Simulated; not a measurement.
# Ca2Ni8Si2, r2SCAN: a self-consistent calculation at fixed positions

Program: an electronic-structure code (development build), plane waves with its own PAW datasets. The cell is a known structure type with other elements put in, then strained and with its atoms displaced. It was generated, and needn't be a real material.

## Input

Lengths are in Å, energies in eV and positions fractional. Keys for the starting density, mixing and convergence are left out.

```yaml
crystal:
  lattice:
    - [2.691126, 4.641779, -0.071753]
    - [-2.680845, 4.635843, -0.02729]
    - [-0.060068, -0.077252, 7.233507]
  atoms:
    - { symbol: Ca, position: [0.992832, 0.007471, 0.502034] }
    - { symbol: Ni, position: [0.495119, 0.501974, 0.203664] }
    - { symbol: Ni, position: [0.50742, 0.003776, 0.208311] }
    - { symbol: Ni, position: [0.996072, 0.506319, 0.212651] }
    - { symbol: Ni, position: [0.000492, 0.502491, 0.792608] }
    - { symbol: Ni, position: [0.494117, 0.000957, 0.788496] }
    - { symbol: Ni, position: [0.521916, 0.479757, 0.790354] }
    - { symbol: Ni, position: [0.327875, 0.343619, 0.504418] }
    - { symbol: Ni, position: [0.677821, 0.661089, 0.505244] }
    - { symbol: Ca, position: [0.993607, 0.993888, 0.996737] }
    - { symbol: Si, position: [0.352754, 0.329461, 0.995209] }
    - { symbol: Si, position: [0.665181, 0.669852, 0.008629] }
kpoints:
  mp_grid: { grid: [4, 4, 3], shift: [0.5, 0.5, 0.5] }
magnetization:
  spin_polarized: false
scf:
  occupations: { method: fermi_dirac }
  lower_state_search: "off"
hamiltonian:
  pseudopotentials: { kind: paw }
  xc: r2scan
basis:
  ecutwfc: 500
```

## Result

- Free energy: -51686.0101 eV per cell, -4307.1675 eV per atom (its zero depends on the PAW datasets)
- Energy extrapolated to zero smearing: -51685.8638 eV per cell
- Valence electrons: 172
- k-points at the start of the run: 24
- Spin: not polarised

Electrons near each atom are the smooth valence density's integral over a sphere (radii in Å: Ca 1.40, Ni 1.38, Si 1.40). The spheres may overlap, only waves up to 11 Å⁻¹ are summed, and the values aren't ionic charges.

| Atom | Electrons |
|---|---|
| Ca 1 | 8.33 |
| Ni 2 | 18.03 |
| Ni 3 | 17.96 |
| Ni 4 | 17.91 |
| Ni 5 | 17.92 |
| Ni 6 | 17.95 |
| Ni 7 | 17.99 |
| Ni 8 | 17.44 |
| Ni 9 | 17.44 |
| Ca 10 | 8.58 |
| Si 11 | 4.63 |
| Si 12 | 4.58 |

Long-wave Fourier components of the smooth valence density, as its integral over the cell times exp(-iG·r), in electrons:

| h k l | d, Å | Re | Im |
|---|---|---|---|
| 0 0 1 | 7.231 | -1.46 | 1.37 |
| 1 0 0 | 4.652 | -33.8 | 3.26 |
| 0 1 0 | 4.644 | -36.3 | -1.23 |
| 1 1 0 | 4.638 | -35.0 | 2.52 |
| 1 0 -1 | 3.958 | 4.25 | 0.76 |
| 1 1 -1 | 3.942 | 4.76 | 0.53 |
| 0 1 1 | 3.914 | 8.74 | -0.10 |
| 0 1 -1 | 3.901 | 4.28 | 0.08 |
| 1 0 1 | 3.869 | 2.75 | -0.03 |
| 1 1 1 | 3.867 | 8.25 | 0.45 |
| 0 0 2 | 3.616 | -31.1 | -2.41 |
| 1 0 -2 | 2.890 | 20.5 | -3.92 |
| 1 1 -2 | 2.882 | 19.9 | 0.23 |
| 0 1 2 | 2.858 | 19.3 | 1.84 |

This state isn't known to be the ground state.
